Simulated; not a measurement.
# Rb2Se4Ca, r2SCAN: a self-consistent calculation at fixed positions

Program: an electronic-structure code (development build), plane waves with its own PAW datasets. The cell is a known structure type with other elements put in, then strained and with its atoms displaced. It was generated, and needn't be a real material.

## Input

Lengths are in Å, energies in eV and positions fractional. Keys for the starting density, mixing and convergence are left out.

```yaml
crystal:
  lattice:
    - [0.022585, 5.305151, -0.112856]
    - [5.279358, 0.022585, 0.000457]
    - [2.650218, 2.849921, -8.813117]
  atoms:
    - { symbol: Rb, position: [0.355094, 0.380927, 0.296696] }
    - { symbol: Rb, position: [0.62345, 0.637068, 0.709318] }
    - { symbol: Se, position: [0.152884, 0.178502, 0.683451] }
    - { symbol: Se, position: [0.844502, 0.830672, 0.311864] }
    - { symbol: Ca, position: [0.01915, 0.007427, 0.997547] }
    - { symbol: Se, position: [0.503543, 0.015986, 0.991979] }
    - { symbol: Se, position: [0.016422, 0.51316, 0.979341] }
kpoints:
  mp_grid: { grid: [4, 4, 2], shift: [0.0, 0.0, 0.0] }
magnetization:
  spin_polarized: false
scf:
  occupations: { method: fermi_dirac }
  lower_state_search: "off"
hamiltonian:
  pseudopotentials: { kind: paw }
  xc: r2scan
basis:
  ecutwfc: 500
```

## Result

- Free energy: -30295.1073 eV per cell, -4327.8725 eV per atom (its zero depends on the PAW datasets)
- Energy extrapolated to zero smearing: -30294.9503 eV per cell
- Valence electrons: 92
- k-points at the start of the run: 20
- Spin: not polarised

Electrons near each atom are the smooth valence density's integral over a sphere (radii in Å: Rb 1.40, Se 1.40, Ca 1.40). The spheres may overlap, only waves up to 11 Å⁻¹ are summed, and the values aren't ionic charges.

| Atom | Electrons |
|---|---|
| Rb 1 | 7.46 |
| Rb 2 | 7.46 |
| Se 3 | 14.81 |
| Se 4 | 14.82 |
| Ca 5 | 8.81 |
| Se 6 | 14.91 |
| Se 7 | 14.90 |

Long-wave Fourier components of the smooth valence density, as its integral over the cell times exp(-iG·r), in electrons:

| h k l | d, Å | Re | Im |
|---|---|---|---|
| 0 0 1 | 8.751 | 23.1 | 2.77 |
| 1 0 1 | 5.135 | 15.6 | -0.88 |
| 0 1 0 | 5.055 | 11.5 | -0.45 |
| 0 1 1 | 5.054 | 18.8 | -1.35 |
| 1 0 0 | 5.015 | 14.7 | -2.47 |
| 0 0 2 | 4.375 | 4.66 | 4.80 |
| 1 0 2 | 4.009 | -7.61 | -0.27 |
| 0 1 -1 | 3.915 | -8.49 | 1.07 |
| 0 1 2 | 3.914 | -6.65 | -3.33 |
| 1 0 -1 | 3.843 | -8.53 | -1.90 |
| 1 1 1 | 3.757 | 17.0 | 0.34 |
| 1 -1 0 | 3.725 | 16.9 | 1.00 |
| 1 1 2 | 3.490 | -29.4 | -1.43 |
| 1 -1 1 | 3.465 | -31.4 | -4.04 |

This state isn't known to be the ground state.
